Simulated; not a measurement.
# AgNMn3, B3LYP: a self-consistent calculation at fixed positions

Program: an electronic-structure code (development build), plane waves with its own PAW datasets. The cell is strained, with displaced atoms. It was generated, and needn't be a real material.

## Input

Lengths are in Å, energies in eV and positions fractional. Keys for the starting density, mixing and convergence are left out.

```yaml
crystal:
  lattice:
    - [3.97844, 0.014258, -0.055074]
    - [0.014258, 3.933128, 0.040687]
    - [-0.055074, 0.040687, 4.032905]
  atoms:
    - { symbol: Ag, position: [0.976608, 0.002434, 0.94584] }
    - { symbol: "N", position: [0.495198, 0.511734, 0.482576] }
    - { symbol: Mn, position: [0.037214, 0.471674, 0.489556], spin: 4.5 }
    - { symbol: Mn, position: [0.508852, 0.010371, 0.50259], spin: 4.5 }
    - { symbol: Mn, position: [0.535332, 0.515009, 0.986612], spin: 4.5 }
kpoints:
  mp_grid: { grid: [3, 3, 3], shift: [0, 0, 0] }
magnetization:
  spin_polarized: true
scf:
  occupations: { method: cold, width: 0.0371 }
hamiltonian:
  pseudopotentials: { kind: paw }
  xc: b3lyp
basis:
  ecutwfc: 420
```

## Result

The hybrid ran on the mesh above. Its free energy and density were then corrected to a 5×5×5 mesh, by adding the change that a BLYP run showed between the two meshes.

- Free energy: -19703.1083 eV per cell, -3940.6217 eV per atom (its zero depends on the PAW datasets)
- Valence electrons: 69
- k-points at the start of the run: 14
- Spin: collinear
- Total spin moment of the cell: about 11.6 μB

Electrons near each atom are the smooth valence density's integral over a sphere (radii in Å: Ag 1.40, N 1.02, Mn 1.40). The spheres may overlap, only waves up to 11 Å⁻¹ are summed, and the values aren't ionic charges. The spin moments are the program's own, from other spheres that don't overlap.

| Atom | Electrons | Spin moment, μB |
|---|---|---|
| Ag 1 | 18.40 | 0.07 |
| N 2 | 5.22 | -0.08 |
| Mn 3 | 14.83 | 3.14 |
| Mn 4 | 14.80 | 3.28 |
| Mn 5 | 14.63 | 3.41 |

Long-wave Fourier components of the smooth valence density, as its integral over the cell times exp(-iG·r), in electrons:

| h k l | d, Å | Re | Im |
|---|---|---|---|
| 0 0 1 | 4.031 | -1.88 | 5.01 |
| 1 0 0 | 3.977 | -1.19 | 2.59 |
| 0 1 0 | 3.932 | -0.78 | -1.70 |
| 1 0 -1 | 2.871 | 6.09 | 3.04 |
| 0 1 1 | 2.844 | 4.46 | 7.35 |
| 1 1 0 | 2.807 | 4.76 | 0.12 |
| 1 0 1 | 2.793 | 4.01 | 8.40 |
| 0 1 -1 | 2.786 | 4.51 | -1.41 |
| 1 -1 0 | 2.786 | 5.78 | 4.92 |
| 1 -1 -1 | 2.329 | 32.0 | -7.36 |
| 1 1 -1 | 2.309 | 32.1 | -6.95 |
| 1 1 1 | 2.298 | 31.6 | 1.24 |
| 1 -1 1 | 2.256 | 30.8 | 0.81 |
| 0 0 2 | 2.016 | 31.2 | 7.78 |

This state isn't known to be the ground state.
